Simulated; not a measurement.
# Br8Th2, PBE: a self-consistent calculation at fixed positions

Program: an electronic-structure code (development build), plane waves with its own PAW datasets. The cell is a known structure type with other elements put in, at an estimated volume. It was generated, and needn't be a real material.

## Input

Lengths are in Å, energies in eV and positions fractional. Keys for the starting density, mixing and convergence are left out.

```yaml
crystal:
  lattice:
    - [-4.402149, 4.402149, 3.872501]
    - [4.402149, -4.402149, 3.872501]
    - [4.402149, 4.402149, -3.872501]
  atoms:
    - { symbol: Br, position: [0.3625, 0.7992, 0.5633] }
    - { symbol: Br, position: [0.7992, 0.7359, 0.4367] }
    - { symbol: Br, position: [0.7359, 0.7992, 0.9367] }
    - { symbol: Br, position: [0.7992, 0.3625, 0.0633] }
    - { symbol: Br, position: [0.6375, 0.2008, 0.4367] }
    - { symbol: Br, position: [0.2008, 0.6375, 0.9367] }
    - { symbol: Br, position: [0.2641, 0.2008, 0.0633] }
    - { symbol: Br, position: [0.2008, 0.2641, 0.5633] }
    - { symbol: Th, position: [0.875, 0.125, 0.75] }
    - { symbol: Th, position: [0.125, 0.875, 0.25] }
kpoints:
  mp_grid: { grid: [3, 3, 3], shift: [0.0, 0.0, 0.0] }
magnetization:
  spin_polarized: false
scf:
  occupations: { method: fermi_dirac }
  lower_state_search: "off"
hamiltonian:
  pseudopotentials: { kind: paw }
  xc: pbe
basis:
  ecutwfc: 420
```

## Result

- Free energy: -48749.6545 eV per cell, -4874.9655 eV per atom (its zero depends on the PAW datasets)
- Energy extrapolated to zero smearing: -48749.6545 eV per cell
- Valence electrons: 80
- k-points at the start of the run: 6
- Spin: not polarised

Electrons near each atom are the smooth valence density's integral over a sphere (radii in Å: Br 1.40, Th 1.40). The spheres may overlap, only waves up to 11 Å⁻¹ are summed, and the values aren't ionic charges.

| Atom | Electrons |
|---|---|
| Br 1 | 6.16 |
| Br 2 | 6.16 |
| Br 3 | 6.16 |
| Br 4 | 6.16 |
| Br 5 | 6.16 |
| Br 6 | 6.16 |
| Br 7 | 6.16 |
| Br 8 | 6.16 |
| Th 9 | 8.53 |
| Th 10 | 8.53 |

Long-wave Fourier components of the smooth valence density, as its integral over the cell times exp(-iG·r), in electrons:

| h k l | d, Å | Re | Im |
|---|---|---|---|
| 0 1 0 | 5.815 | 10.4 | 0.00 |
| 0 1 -1 | 5.815 | -10.4 | 0.00 |
| 1 0 0 | 5.815 | 10.4 | 0.00 |
| 1 0 -1 | 5.815 | 10.4 | 0.00 |
| 1 -1 1 | 4.402 | -18.7 | 0.00 |
| 1 -1 -1 | 4.402 | 18.7 | 0.00 |
| 2 -1 0 | 3.510 | 1.51 | 0.00 |
| 0 1 1 | 3.510 | -1.51 | 0.00 |
| 0 1 -2 | 3.510 | 1.51 | 0.00 |
| 1 0 1 | 3.510 | 1.51 | 0.00 |
| 1 0 -2 | 3.510 | 1.51 | 0.00 |
| 1 -2 0 | 3.510 | 1.51 | 0.00 |
| 1 -2 1 | 3.510 | 1.51 | 0.00 |
| 2 -1 -1 | 3.510 | -1.51 | 0.00 |

This state isn't known to be the ground state.
